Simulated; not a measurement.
# Se, a composed functional: a self-consistent calculation at fixed positions

Program: an electronic-structure code (development build), plane waves with its own PAW datasets. The system is an isolated atom, molecule or cluster in a periodic box.

## Input

Lengths are in Å, energies in eV and positions fractional. Keys for the starting density, mixing and convergence are left out.

```yaml
crystal:
  lattice:
    - [9.930603, 0.0, 0.0]
    - [0.0, 10.844106, 0.0]
    - [0.0, 0.0, 10.382896]
  atoms:
    - { symbol: Se, position: [0.798048, 0.908805, 0.350563] }
kpoints:
  mp_grid: { grid: [1, 1, 1], shift: [0.0, 0.0, 0.0] }
magnetization:
  spin_polarized: false
scf:
  occupations: { method: gaussian, width: 0.2498 }
  lower_state_search: "off"
hamiltonian:
  pseudopotentials: { kind: paw }
  xc: { exchange: r2scan, correlation: pbesol }
basis:
  ecutwfc: 500
```

## Result

- Free energy: -5480.3522 eV per cell, -5480.3522 eV per atom (its zero depends on the PAW datasets)
- Energy extrapolated to zero smearing: -5480.1595 eV per cell
- Valence electrons: 16
- k-points at the start of the run: 1
- Spin: not polarised

Electrons near each atom are the smooth valence density's integral over a sphere (radii in Å: Se 1.40). The spheres may overlap, only waves up to 11 Å⁻¹ are summed, and the values aren't ionic charges.

| Atom | Electrons |
|---|---|
| Se 1 | 14.48 |

Long-wave Fourier components of the smooth valence density, as its integral over the cell times exp(-iG·r), in electrons:

| h k l | d, Å | Re | Im |
|---|---|---|---|
| 0 1 0 | 10.844 | 13.0 | 8.36 |
| 0 0 1 | 10.383 | -9.08 | -12.4 |
| 1 0 0 | 9.931 | 4.55 | 14.6 |
| 0 1 1 | 7.500 | -0.87 | -14.8 |
| 0 1 -1 | 7.500 | -13.8 | 5.31 |
| 1 1 0 | 7.324 | -3.96 | 14.2 |
| 1 -1 0 | 7.324 | 11.3 | 9.48 |
| 1 0 1 | 7.177 | 8.76 | -11.8 |
| 1 0 -1 | 7.177 | -13.9 | -4.77 |
| 1 1 1 | 5.985 | 13.3 | -5.03 |
| 1 1 -1 | 5.985 | -8.82 | -11.2 |
| 1 -1 1 | 5.985 | 0.91 | -14.2 |
| 1 -1 -1 | 5.985 | -13.8 | 3.43 |
| 0 2 0 | 5.422 | 5.73 | 12.7 |

This state isn't known to be the ground state.
